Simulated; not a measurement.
# Si2I6, PBE: a self-consistent calculation at fixed positions

Program: an electronic-structure code (development build), plane waves with its own PAW datasets. The cell is a known structure type with other elements put in, then strained and with its atoms displaced. It was generated, and needn't be a real material.

## Input

Lengths are in Å, energies in eV and positions fractional. Keys for the starting density, mixing and convergence are left out.

```yaml
crystal:
  lattice:
    - [7.01955, -0.112635, -0.116965]
    - [-3.60732, 6.281845, -0.051823]
    - [-0.123211, -0.134172, 7.918854]
  atoms:
    - { symbol: Si, position: [0.338787, 0.683467, 0.225381] }
    - { symbol: Si, position: [0.629648, 0.319644, 0.753001] }
    - { symbol: I, position: [0.018652, 0.345627, 0.251124] }
    - { symbol: I, position: [0.638337, 0.997745, 0.739125] }
    - { symbol: I, position: [0.607981, 0.654739, 0.259498] }
    - { symbol: I, position: [0.019301, 0.677974, 0.727516] }
    - { symbol: I, position: [0.315835, 0.930091, 0.267163] }
    - { symbol: I, position: [0.360576, 0.317014, 0.743523] }
kpoints:
  mp_grid: { grid: [3, 3, 3], shift: [0.0, 0.5, 0.0] }
magnetization:
  spin_polarized: false
scf:
  occupations: { method: fermi_dirac, width: 0.0781 }
  lower_state_search: "off"
hamiltonian:
  pseudopotentials: { kind: paw }
  xc: pbe
basis:
  ecutwfc: 420
```

## Result

- Free energy: -46338.6545 eV per cell, -5792.3318 eV per atom (its zero depends on the PAW datasets)
- Energy extrapolated to zero smearing: -46338.5659 eV per cell
- Valence electrons: 110
- k-points at the start of the run: 14
- Spin: not polarised

Electrons near each atom are the smooth valence density's integral over a sphere (radii in Å: Si 1.40, I 1.40). The spheres may overlap, only waves up to 11 Å⁻¹ are summed, and the values aren't ionic charges.

| Atom | Electrons |
|---|---|
| Si 1 | 5.24 |
| Si 2 | 4.49 |
| I 3 | 15.19 |
| I 4 | 15.15 |
| I 5 | 15.44 |
| I 6 | 15.06 |
| I 7 | 15.55 |
| I 8 | 15.55 |

Long-wave Fourier components of the smooth valence density, as its integral over the cell times exp(-iG·r), in electrons:

| h k l | d, Å | Re | Im |
|---|---|---|---|
| 0 0 1 | 7.912 | -5.98 | 0.05 |
| 0 1 0 | 6.220 | -3.54 | 6.43 |
| 1 -1 0 | 6.197 | -9.91 | 2.43 |
| 1 0 0 | 6.027 | -10.3 | -8.03 |
| 0 1 -1 | 4.976 | -11.1 | -7.49 |
| 1 -1 -1 | 4.906 | -14.8 | 0.90 |
| 1 0 -1 | 4.903 | 7.52 | 2.45 |
| 1 -1 1 | 4.851 | 17.1 | 2.96 |
| 0 1 1 | 4.808 | 9.09 | 3.07 |
| 1 0 1 | 4.692 | -7.51 | -1.35 |
| 0 0 2 | 3.956 | -76.2 | -2.35 |
| 1 -2 0 | 3.622 | -31.9 | 6.40 |
| 1 1 0 | 3.520 | -21.4 | -1.45 |
| 2 -1 0 | 3.507 | -33.8 | 0.07 |

This state isn't known to be the ground state.
